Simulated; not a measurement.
# Cr2W2F8, a composed functional: a self-consistent calculation at fixed positions

Program: an electronic-structure code (development build), plane waves with its own PAW datasets. The cell is a known structure type with other elements put in, at an estimated volume. It was generated, and needn't be a real material.

## Input

Lengths are in Å, energies in eV and positions fractional. Keys for the starting density, mixing and convergence are left out.

```yaml
crystal:
  lattice:
    - [4.82097307, 0.0, 0.0]
    - [0.0, 5.83423926, 0.0]
    - [-0.07353581, 0.0, 5.07606588]
  atoms:
    - { symbol: Cr, position: [0.5, 0.6742, 0.25] }
    - { symbol: Cr, position: [0.5, 0.3258, 0.75] }
    - { symbol: W, position: [0.0, 0.1819, 0.25] }
    - { symbol: W, position: [0.0, 0.8181, 0.75] }
    - { symbol: F, position: [0.216, 0.107, 0.937] }
    - { symbol: F, position: [0.784, 0.107, 0.563] }
    - { symbol: F, position: [0.784, 0.893, 0.063] }
    - { symbol: F, position: [0.216, 0.893, 0.437] }
    - { symbol: F, position: [0.256, 0.3766, 0.397] }
    - { symbol: F, position: [0.744, 0.3766, 0.103] }
    - { symbol: F, position: [0.744, 0.6234, 0.603] }
    - { symbol: F, position: [0.256, 0.6234, 0.897] }
kpoints:
  mp_grid: { grid: [4, 3, 4], shift: [0.0, 0.0, 0.0] }
magnetization:
  spin_polarized: false
scf:
  occupations: { method: methfessel_paxton, width: 0.1917 }
  lower_state_search: "off"
hamiltonian:
  pseudopotentials: { kind: paw }
  xc: { exchange: { rpbe: 0.41, rpw86: 0.59 }, correlation: pbe }
basis:
  ecutwfc: 420
```

## Result

- Free energy: -34144.7186 eV per cell, -2845.3932 eV per atom (its zero depends on the PAW datasets)
- Energy extrapolated to zero smearing: -34144.7097 eV per cell
- Valence electrons: 112
- k-points at the start of the run: 20
- Spin: not polarised

Electrons near each atom are the smooth valence density's integral over a sphere (radii in Å: Cr 1.40, W 1.40, F 0.96). The spheres may overlap, only waves up to 11 Å⁻¹ are summed, and the values aren't ionic charges.

| Atom | Electrons |
|---|---|
| Cr 1 | 13.26 |
| Cr 2 | 13.26 |
| W 3 | 13.44 |
| W 4 | 13.44 |
| F 5 | 6.81 |
| F 6 | 6.81 |
| F 7 | 6.81 |
| F 8 | 6.81 |
| F 9 | 6.84 |
| F 10 | 6.84 |
| F 11 | 6.84 |
| F 12 | 6.84 |

Long-wave Fourier components of the smooth valence density, as its integral over the cell times exp(-iG·r), in electrons:

| h k l | d, Å | Re | Im |
|---|---|---|---|
| 0 1 0 | 5.834 | -0.03 | 0.00 |
| 1 0 0 | 4.821 | 2.06 | 0.00 |
| 0 1 1 | 3.829 | -1.84 | 0.00 |
| 0 1 -1 | 3.829 | 1.84 | 0.00 |
| 1 1 0 | 3.716 | 21.7 | 0.00 |
| 1 -1 0 | 3.716 | 21.7 | 0.00 |
| 1 1 -1 | 3.015 | 28.8 | 0.00 |
| 1 -1 -1 | 3.015 | -28.8 | 0.00 |
| 1 1 1 | 2.983 | -28.8 | 0.00 |
| 1 -1 1 | 2.983 | 28.8 | 0.00 |
| 0 2 0 | 2.917 | -14.9 | 0.00 |
| 0 0 2 | 2.538 | -9.77 | 0.00 |
| 0 2 1 | 2.529 | -3.47 | 0.00 |
| 0 2 -1 | 2.529 | 3.47 | 0.00 |

This state isn't known to be the ground state.
